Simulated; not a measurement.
# AuC2N2Se2, PBEsol with spin-orbit coupling: a self-consistent calculation at fixed positions

Program: an electronic-structure code (development build), plane waves with its own PAW datasets. The cell is a known structure type with other elements put in, at an estimated volume, with no exact symmetry. It was generated, and needn't be a real material.

## Input

Lengths are in Å, energies in eV and positions fractional. Keys for the starting density, mixing and convergence are left out.

```yaml
crystal:
  lattice:
    - [4.02004828, -0.04653487, -0.04591633]
    - [1.64301512, 5.3630614, -0.04990185]
    - [0.45228431, 1.10568932, 6.17001343]
  atoms:
    - { symbol: Au, position: [0.002685, 0.01137, 0.014298] }
    - { symbol: C, position: [0.212397, 0.528849, 0.776665] }
    - { symbol: C, position: [0.751937, 0.481729, 0.216205] }
    - { symbol: "N", position: [0.93737, 0.275076, 0.138951] }
    - { symbol: "N", position: [0.147867, 0.720047, 0.858819] }
    - { symbol: Se, position: [0.328611, 0.232801, 0.723045] }
    - { symbol: Se, position: [0.653148, 0.819771, 0.278661] }
kpoints:
  mp_grid: { grid: [5, 4, 3], shift: [0.5, 0.0, 0.0] }
magnetization:
  noncollinear: true
  spin_orbit: true
scf:
  occupations: { method: fermi_dirac }
hamiltonian:
  pseudopotentials: { kind: paw_fr }
  xc: pbesol
basis:
  ecutwfc: 420
```

## Result

- Free energy: -25136.4132 eV per cell, -3590.9162 eV per atom (its zero depends on the PAW datasets)
- Energy extrapolated to zero smearing: -25136.3669 eV per cell
- Valence electrons: 69
- k-points at the start of the run: 31
- Spin: spinor wavefunctions, with every site's spin moment under 0.01 μB

Electrons near each atom are the smooth valence density's integral over a sphere (radii in Å: Au 1.40, C 1.06, N 1.02, Se 1.40). The spheres may overlap, only waves up to 11 Å⁻¹ are summed, and the values aren't ionic charges.

| Atom | Electrons |
|---|---|
| Au 1 | 18.62 |
| C 2 | 4.68 |
| C 3 | 3.98 |
| N 4 | 5.31 |
| N 5 | 5.27 |
| Se 6 | 15.48 |
| Se 7 | 15.12 |

Long-wave Fourier components of the smooth valence density, as its integral over the cell times exp(-iG·r), in electrons:

| h k l | d, Å | Re | Im |
|---|---|---|---|
| 0 0 1 | 6.181 | 18.7 | -1.37 |
| 0 1 0 | 5.302 | 15.3 | -2.18 |
| 0 1 1 | 4.415 | 28.8 | -6.51 |
| 1 0 0 | 3.857 | 7.55 | -2.60 |
| 0 1 -1 | 3.722 | -5.66 | 4.20 |
| 1 1 0 | 3.633 | -6.14 | 0.49 |
| 1 1 1 | 3.319 | 2.58 | -1.75 |
| 1 0 1 | 3.285 | 44.8 | -1.38 |
| 1 0 -1 | 3.260 | -8.96 | -0.62 |
| 0 0 2 | 3.091 | -14.4 | -2.09 |
| 1 1 -1 | 2.974 | 31.4 | -2.30 |
| 0 1 2 | 2.894 | -3.55 | -0.86 |
| 1 -1 0 | 2.776 | 19.0 | 4.84 |
| 0 2 0 | 2.651 | -8.04 | 3.67 |

This state isn't known to be the ground state.
